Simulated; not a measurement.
# CdSnNa2Cl4, r2SCAN with spin-orbit coupling: a self-consistent calculation at fixed positions

Program: an electronic-structure code (development build), plane waves with its own PAW datasets. The cell is a known structure type with other elements put in, then strained and with its atoms displaced. It was generated, and needn't be a real material.

## Input

Lengths are in Å, energies in eV and positions fractional. Keys for the starting density, mixing and convergence are left out.

```yaml
crystal:
  lattice:
    - [4.825274, 4.897883, -0.001399]
    - [4.865718, -4.93773, -0.003138]
    - [4.855194, -0.020818, -4.919548]
  atoms:
    - { symbol: Cd, position: [0.014584, 0.995976, 0.496366] }
    - { symbol: Sn, position: [0.261444, 0.742596, 0.00317] }
    - { symbol: Na, position: [0.792988, 0.206858, 0.999127] }
    - { symbol: Na, position: [0.536429, 0.464622, 0.493196] }
    - { symbol: Cl, position: [0.608409, 0.84836, 0.980516] }
    - { symbol: Cl, position: [0.152667, 0.383333, 0.026264] }
    - { symbol: Cl, position: [0.334448, 0.087344, 0.555518] }
    - { symbol: Cl, position: [0.920889, 0.665654, 0.445977] }
kpoints:
  mp_grid: { grid: [3, 3, 4], shift: [0.5, 0.0, 0.5] }
magnetization:
  noncollinear: true
  spin_orbit: true
scf:
  occupations: { method: fermi_dirac, width: 0.0203 }
hamiltonian:
  pseudopotentials: { kind: paw_fr }
  xc: r2scan
basis:
  ecutwfc: 500
```

## Result

- Free energy: -21604.4462 eV per cell, -2700.5558 eV per atom (its zero depends on the PAW datasets)
- Energy extrapolated to zero smearing: -21604.4462 eV per cell
- Valence electrons: 80
- k-points at the start of the run: 18
- Spin: spinor wavefunctions, with every site's spin moment under 0.01 μB

Electrons near each atom are the smooth valence density's integral over a sphere (radii in Å: Cd 1.40, Sn 1.40, Na 1.40, Cl 1.28). The spheres may overlap, only waves up to 11 Å⁻¹ are summed, and the values aren't ionic charges.

| Atom | Electrons |
|---|---|
| Cd 1 | 18.78 |
| Sn 2 | 12.27 |
| Na 3 | 8.12 |
| Na 4 | 8.19 |
| Cl 5 | 6.30 |
| Cl 6 | 6.28 |
| Cl 7 | 6.28 |
| Cl 8 | 6.28 |

Long-wave Fourier components of the smooth valence density, as its integral over the cell times exp(-iG·r), in electrons:

| h k l | d, Å | Re | Im |
|---|---|---|---|
| 0 1 1 | 5.671 | -9.48 | 8.01 |
| 0 1 0 | 5.660 | 12.6 | 5.47 |
| 1 0 1 | 5.638 | -10.6 | -6.94 |
| 1 0 0 | 5.631 | 12.2 | -7.07 |
| 1 -1 0 | 4.918 | 7.23 | -0.14 |
| 0 0 1 | 4.917 | -5.60 | -1.05 |
| 1 1 1 | 4.845 | -5.41 | -0.33 |
| 1 -1 -1 | 3.478 | -35.2 | 26.2 |
| 1 -1 1 | 3.477 | -35.0 | 25.3 |
| 0 2 1 | 3.466 | -36.4 | 7.62 |
| 1 1 2 | 3.455 | 22.1 | 0.20 |
| 1 1 0 | 3.447 | 22.2 | -1.21 |
| 2 0 1 | 3.437 | -36.7 | -5.74 |
| 1 -2 -1 | 2.969 | -11.6 | -0.56 |

This state isn't known to be the ground state.
